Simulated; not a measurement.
# Al2Co4S8, a composed functional: a self-consistent calculation at fixed positions

Program: an electronic-structure code (development build), plane waves with its own PAW datasets. The cell is a known structure type with other elements put in, at an estimated volume. It was generated, and needn't be a real material.

## Input

Lengths are in Å, energies in eV and positions fractional. Keys for the starting density, mixing and convergence are left out.

```yaml
crystal:
  lattice:
    - [0.0, 5.030777, 5.030777]
    - [5.030777, 0.0, 5.030777]
    - [5.030777, 5.030777, 0.0]
  atoms:
    - { symbol: Al, position: [0.0, 0.0, 0.0] }
    - { symbol: Al, position: [0.25, 0.25, 0.25] }
    - { symbol: Co, position: [0.625, 0.625, 0.625] }
    - { symbol: Co, position: [0.125, 0.625, 0.625] }
    - { symbol: Co, position: [0.625, 0.625, 0.125] }
    - { symbol: Co, position: [0.625, 0.125, 0.625] }
    - { symbol: S, position: [0.3863, 0.3863, 0.3863] }
    - { symbol: S, position: [0.4089, 0.8637, 0.8637] }
    - { symbol: S, position: [0.3863, 0.3863, 0.8411] }
    - { symbol: S, position: [0.8637, 0.4089, 0.8637] }
    - { symbol: S, position: [0.8411, 0.3863, 0.3863] }
    - { symbol: S, position: [0.8637, 0.8637, 0.8637] }
    - { symbol: S, position: [0.3863, 0.8411, 0.3863] }
    - { symbol: S, position: [0.8637, 0.8637, 0.4089] }
kpoints:
  mp_grid: { grid: [3, 3, 3], shift: [0.0, 0.0, 0.0] }
magnetization:
  spin_polarized: false
scf:
  occupations: { method: fermi_dirac, width: 0.1386 }
  lower_state_search: "off"
hamiltonian:
  pseudopotentials: { kind: paw }
  xc: { exchange: { rpw86: 0.51, rpbe: 0.49 }, correlation: lda }
basis:
  ecutwfc: 420
```

## Result

- Free energy: -29230.1444 eV per cell, -2087.8675 eV per atom (its zero depends on the PAW datasets)
- Energy extrapolated to zero smearing: -29229.8605 eV per cell
- Valence electrons: 122
- k-points at the start of the run: 4
- Spin: not polarised

Electrons near each atom are the smooth valence density's integral over a sphere (radii in Å: Al 1.40, Co 1.39, S 1.32). The spheres may overlap, only waves up to 11 Å⁻¹ are summed, and the values aren't ionic charges.

| Atom | Electrons |
|---|---|
| Al 1 | 2.11 |
| Al 2 | 2.11 |
| Co 3 | 16.63 |
| Co 4 | 16.63 |
| Co 5 | 16.63 |
| Co 6 | 16.63 |
| S 7 | 5.41 |
| S 8 | 5.41 |
| S 9 | 5.41 |
| S 10 | 5.41 |
| S 11 | 5.41 |
| S 12 | 5.41 |
| S 13 | 5.41 |
| S 14 | 5.41 |

Long-wave Fourier components of the smooth valence density, as its integral over the cell times exp(-iG·r), in electrons:

| h k l | d, Å | Re | Im |
|---|---|---|---|
| 0 0 1 | 5.809 | -23.0 | 23.0 |
| 0 1 0 | 5.809 | -23.0 | 23.0 |
| 1 0 0 | 5.809 | -23.0 | 23.0 |
| 1 1 1 | 5.809 | -23.0 | -23.0 |
| 0 1 -1 | 3.557 | 1.99 | 0.00 |
| 1 0 -1 | 3.557 | 1.99 | 0.00 |
| 1 1 2 | 3.557 | 1.99 | 0.00 |
| 1 2 1 | 3.557 | 1.99 | 0.00 |
| 1 -1 0 | 3.557 | 1.99 | 0.00 |
| 2 1 1 | 3.557 | 1.99 | 0.00 |
| 0 1 2 | 3.034 | 17.9 | 17.9 |
| 0 2 1 | 3.034 | 17.9 | 17.9 |
| 1 0 2 | 3.034 | 17.9 | 17.9 |
| 1 1 -1 | 3.034 | 17.9 | -17.9 |

This state isn't known to be the ground state.
